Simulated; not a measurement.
# Pr2Sn2Au2, PBE +U: a self-consistent calculation at fixed positions

Program: an electronic-structure code (development build), plane waves with its own PAW datasets. The cell is a known structure type with other elements put in, at an estimated volume. It was generated, and needn't be a real material.

## Input

Lengths are in Å, energies in eV and positions fractional. Keys for the starting density, mixing and convergence are left out.

```yaml
crystal:
  lattice:
    - [2.3543271, 4.07781225, 0.0]
    - [-2.3543271, 4.07781225, 0.0]
    - [0.0, 0.0, 7.68605308]
  atoms:
    - { symbol: Pr, position: [0.0, 0.0, 0.02326], spin: 2.0 }
    - { symbol: Pr, position: [0.0, 0.0, 0.52326], spin: 2.0 }
    - { symbol: Sn, position: [0.6667, 0.6666, 0.8014] }
    - { symbol: Sn, position: [0.3334, 0.3333, 0.3014] }
    - { symbol: Au, position: [0.6667, 0.6666, 0.22] }
    - { symbol: Au, position: [0.3334, 0.3333, 0.72] }
kpoints:
  mp_grid: { grid: [5, 5, 3], shift: [0.0, 0.0, 0.0] }
magnetization:
  spin_polarized: true
scf:
  occupations: { method: methfessel_paxton, width: 0.0257 }
hamiltonian:
  pseudopotentials: { kind: paw }
  xc: pbe
  hubbard:
    projectors: all-electron-ortho-atomic
    sites: [{ species: Pr, l: f, u_eff: 3.68 }]
basis:
  ecutwfc: 420
```

## Result

- Free energy: -52219.9528 eV per cell, -8703.3255 eV per atom (its zero depends on the PAW datasets)
- Energy extrapolated to zero smearing: -52219.9528 eV per cell
- Valence electrons: 92
- k-points at the start of the run: 24
- Spin: collinear
- Total spin moment of the cell: about 4.1 μB

Electrons near each atom are the smooth valence density's integral over a sphere (radii in Å: Pr 1.40, Sn 1.40, Au 1.40). The spheres may overlap, only waves up to 11 Å⁻¹ are summed, and the values aren't ionic charges. The spin moments are the program's own, from other spheres that don't overlap.

| Atom | Electrons | Spin moment, μB |
|---|---|---|
| Pr 1 | 10.39 | 2.02 |
| Pr 2 | 10.39 | 2.02 |
| Sn 3 | 12.40 | -0.02 |
| Sn 4 | 12.40 | -0.02 |
| Au 5 | 17.93 | -0.01 |
| Au 6 | 17.93 | -0.01 |

Long-wave Fourier components of the smooth valence density, as its integral over the cell times exp(-iG·r), in electrons:

| h k l | d, Å | Re | Im |
|---|---|---|---|
| 0 1 0 | 4.078 | -8.93 | -0.01 |
| 1 0 0 | 4.078 | -8.93 | 0.01 |
| 1 1 0 | 4.078 | -8.92 | 0.00 |
| 0 0 2 | 3.843 | -27.4 | -2.80 |
| 0 1 1 | 3.602 | 7.47 | 9.59 |
| 0 1 -1 | 3.602 | -7.48 | 9.59 |
| 1 0 1 | 3.602 | 7.48 | 9.59 |
| 1 0 -1 | 3.602 | -7.47 | 9.59 |
| 1 1 1 | 3.602 | -7.48 | -9.59 |
| 1 1 -1 | 3.602 | 7.48 | -9.59 |
| 0 1 2 | 2.797 | 25.8 | -3.48 |
| 0 1 -2 | 2.797 | 25.8 | 3.49 |
| 1 0 2 | 2.797 | 25.8 | -3.49 |
| 1 0 -2 | 2.797 | 25.8 | 3.48 |

This state isn't known to be the ground state. An open f shell has many self-consistent states, and a run often ends in a higher one.
